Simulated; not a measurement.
# NAs2Fe2, PBE: a self-consistent calculation at fixed positions

Program: an electronic-structure code (development build), plane waves with its own PAW datasets. The cell is disordered. It was generated, and needn't be a real material.

## Input

Lengths are in Å, energies in eV and positions fractional. Keys for the starting density, mixing and convergence are left out.

```yaml
crystal:
  lattice:
    - [4.602416, -0.23976, 0.407495]
    - [-0.191444, 4.376587, 0.638055]
    - [-0.629207, -0.611214, 3.871399]
  atoms:
    - { symbol: "N", position: [0.03703, 0.822455, 0.509286] }
    - { symbol: As, position: [0.810946, 0.521189, 0.095362] }
    - { symbol: As, position: [0.178468, 0.073889, 0.054139] }
    - { symbol: Fe, position: [0.656195, 0.007213, 0.756118] }
    - { symbol: Fe, position: [0.379722, 0.479386, 0.515078] }
kpoints:
  mp_grid: { grid: [4, 4, 5], shift: [0.0, 0.5, 0.5] }
magnetization:
  spin_polarized: false
scf:
  occupations: { method: fermi_dirac }
  lower_state_search: "off"
hamiltonian:
  pseudopotentials: { kind: paw }
  xc: pbe
basis:
  ecutwfc: 420
```

## Result

- Free energy: -19051.6180 eV per cell, -3810.3236 eV per atom (its zero depends on the PAW datasets)
- Energy extrapolated to zero smearing: -19051.4568 eV per cell
- Valence electrons: 67
- k-points at the start of the run: 40
- Spin: not polarised

Electrons near each atom are the smooth valence density's integral over a sphere (radii in Å: N 1.02, As 1.40, Fe 1.40). The spheres may overlap, only waves up to 11 Å⁻¹ are summed, and the values aren't ionic charges.

| Atom | Electrons |
|---|---|
| N 1 | 4.52 |
| As 2 | 13.87 |
| As 3 | 13.91 |
| Fe 4 | 15.39 |
| Fe 5 | 15.28 |

Long-wave Fourier components of the smooth valence density, as its integral over the cell times exp(-iG·r), in electrons:

| h k l | d, Å | Re | Im |
|---|---|---|---|
| 1 0 0 | 4.602 | -3.55 | 1.41 |
| 0 1 0 | 4.412 | 0.73 | -2.48 |
| 0 0 1 | 3.961 | 4.16 | 4.02 |
| 1 -1 0 | 3.324 | 9.22 | -3.54 |
| 1 0 -1 | 3.103 | 18.8 | 18.9 |
| 1 1 0 | 3.062 | -1.66 | 2.52 |
| 0 1 -1 | 2.962 | 10.8 | -17.5 |
| 0 1 1 | 2.933 | 10.1 | 8.29 |
| 1 0 1 | 2.911 | 5.37 | -2.30 |
| 1 -1 -1 | 2.596 | 11.1 | -8.72 |
| 1 -1 1 | 2.499 | -19.4 | -21.2 |
| 1 1 -1 | 2.483 | 4.63 | -21.9 |
| 1 1 1 | 2.366 | -27.5 | -25.0 |
| 2 0 0 | 2.301 | -11.8 | -1.10 |

This state isn't known to be the ground state.
